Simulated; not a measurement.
# S8Tb4K2Cu2, r2SCAN: a self-consistent calculation at fixed positions

Program: an electronic-structure code (development build), plane waves with its own PAW datasets. The cell is a known structure type with other elements put in, then strained and with its atoms displaced. It was generated, and needn't be a real material.

## Input

Lengths are in Å, energies in eV and positions fractional. Keys for the starting density, mixing and convergence are left out.

```yaml
crystal:
  lattice:
    - [3.902494, -0.003098, 0.021961]
    - [1.956484, -6.707492, -0.037493]
    - [-0.076038, -0.099293, -13.659617]
  atoms:
    - { symbol: S, position: [0.318495, 0.451659, 0.400865] }
    - { symbol: S, position: [0.737183, 0.545701, 0.888151] }
    - { symbol: S, position: [0.784762, 0.524312, 0.627007] }
    - { symbol: S, position: [0.314551, 0.448318, 0.120525] }
    - { symbol: Tb, position: [0.307899, 0.274365, 0.941202] }
    - { symbol: Tb, position: [0.606959, 0.732951, 0.441546] }
    - { symbol: Tb, position: [0.664404, 0.726446, 0.061818] }
    - { symbol: Tb, position: [0.347468, 0.250191, 0.565116] }
    - { symbol: S, position: [0.011715, 0.017686, 0.004461] }
    - { symbol: S, position: [0.965663, 0.012815, 0.497564] }
    - { symbol: K, position: [0.06273, 0.785564, 0.750988] }
    - { symbol: K, position: [0.894113, 0.205764, 0.246824] }
    - { symbol: S, position: [0.425613, 0.149302, 0.738396] }
    - { symbol: S, position: [0.613026, 0.85576, 0.23459] }
    - { symbol: Cu, position: [0.884796, 0.297425, 0.759728] }
    - { symbol: Cu, position: [0.123468, 0.674134, 0.249134] }
kpoints:
  mp_grid: { grid: [5, 3, 2], shift: [0.5, 0.5, 0.5] }
magnetization:
  spin_polarized: false
scf:
  occupations: { method: gaussian, width: 0.0156 }
  lower_state_search: standard
hamiltonian:
  pseudopotentials: { kind: paw }
  xc: r2scan
basis:
  ecutwfc: 500
```

## Result

- Free energy: -63426.9036 eV per cell, -3964.1815 eV per atom (its zero depends on the PAW datasets)
- Energy extrapolated to zero smearing: -63426.9036 eV per cell
- Valence electrons: 180
- k-points at the start of the run: 15
- Spin: not polarised

Electrons near each atom are the smooth valence density's integral over a sphere (radii in Å: S 1.32, Tb 1.40, K 1.40, Cu 1.40). The spheres may overlap, only waves up to 11 Å⁻¹ are summed, and the values aren't ionic charges.

| Atom | Electrons |
|---|---|
| S 1 | 5.45 |
| S 2 | 5.48 |
| S 3 | 5.43 |
| S 4 | 5.45 |
| Tb 5 | 16.81 |
| Tb 6 | 16.71 |
| Tb 7 | 16.80 |
| Tb 8 | 16.92 |
| S 9 | 5.43 |
| S 10 | 5.44 |
| K 11 | 7.87 |
| K 12 | 7.88 |
| S 13 | 5.67 |
| S 14 | 5.64 |
| Cu 15 | 18.93 |
| Cu 16 | 18.83 |

Long-wave Fourier components of the smooth valence density, as the integral over the cell of the density times exp(-iG·r), in electrons:

| h k l | d, Å | Re | Im |
|---|---|---|---|
| 0 0 1 | 13.658 | 1.62 | 0.66 |
| 0 0 2 | 6.829 | -0.09 | -1.99 |
| 0 1 0 | 6.705 | -19.8 | -3.27 |
| 0 1 1 | 6.054 | 43.6 | 2.03 |
| 0 1 -1 | 5.985 | -49.3 | -2.35 |
| 0 1 2 | 4.820 | 6.74 | -2.03 |
| 0 1 -2 | 4.750 | 5.43 | 2.47 |
| 0 0 3 | 4.553 | -3.96 | -0.72 |
| 0 1 3 | 3.792 | 22.3 | -1.78 |
| 1 1 0 | 3.749 | -21.4 | -2.34 |
| 1 0 0 | 3.745 | 2.61 | -1.08 |
| 0 1 -3 | 3.741 | -22.2 | 0.37 |
| 1 0 -1 | 3.626 | 10.7 | -2.72 |
| 1 1 -1 | 3.621 | -18.3 | 2.14 |

This state isn't known to be the ground state. Spin polarisation was switched off, and a magnetic state may lie much lower.
